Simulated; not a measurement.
# Pt3F, r2SCAN: a self-consistent calculation at fixed positions

Program: an electronic-structure code (development build), plane waves with its own PAW datasets. The cell is a known structure type with other elements put in, at an estimated volume. It was generated, and needn't be a real material.

## Input

Lengths are in Å, energies in eV and positions fractional. Keys for the starting density, mixing and convergence are left out.

```yaml
crystal:
  lattice:
    - [3.837958, 0.0, 0.0]
    - [0.0, 3.837958, 0.0]
    - [0.0, 0.0, 3.837958]
  atoms:
    - { symbol: Pt, position: [0.0, 0.5, 0.5] }
    - { symbol: Pt, position: [0.5, 0.0, 0.5] }
    - { symbol: Pt, position: [0.5, 0.5, 0.0] }
    - { symbol: F, position: [0.0, 0.0, 0.0] }
kpoints:
  mp_grid: { grid: [5, 5, 5], shift: [0.0, 0.0, 0.0] }
magnetization:
  spin_polarized: false
scf:
  occupations: { method: fermi_dirac }
  lower_state_search: "off"
hamiltonian:
  pseudopotentials: { kind: paw }
  xc: r2scan
basis:
  ecutwfc: 500
```

## Result

- Free energy: -38416.4099 eV per cell, -9604.1025 eV per atom (its zero depends on the PAW datasets)
- Energy extrapolated to zero smearing: -38416.3474 eV per cell
- Valence electrons: 61
- k-points at the start of the run: 10
- Spin: not polarised

Electrons near each atom are the smooth valence density's integral over a sphere (radii in Å: Pt 1.40, F 0.96). The spheres may overlap, only waves up to 11 Å⁻¹ are summed, and the values aren't ionic charges.

| Atom | Electrons |
|---|---|
| Pt 1 | 16.96 |
| Pt 2 | 16.96 |
| Pt 3 | 16.96 |
| F 4 | 6.66 |

Long-wave Fourier components of the smooth valence density, as its integral over the cell times exp(-iG·r), in electrons:

| h k l | d, Å | Re | Im |
|---|---|---|---|
| 0 0 1 | 3.838 | -6.93 | 0.00 |
| 0 1 0 | 3.838 | -6.93 | 0.00 |
| 1 0 0 | 3.838 | -6.93 | 0.00 |
| 0 1 1 | 2.714 | -4.58 | 0.00 |
| 0 1 -1 | 2.714 | -4.58 | 0.00 |
| 1 0 1 | 2.714 | -4.58 | 0.00 |
| 1 0 -1 | 2.714 | -4.58 | 0.00 |
| 1 1 0 | 2.714 | -4.58 | 0.00 |
| 1 -1 0 | 2.714 | -4.58 | 0.00 |
| 1 1 1 | 2.216 | 27.1 | 0.00 |
| 1 1 -1 | 2.216 | 27.1 | 0.00 |
| 1 -1 1 | 2.216 | 27.1 | 0.00 |
| 1 -1 -1 | 2.216 | 27.1 | 0.00 |
| 0 0 2 | 1.919 | 21.6 | 0.00 |

This state isn't known to be the ground state.
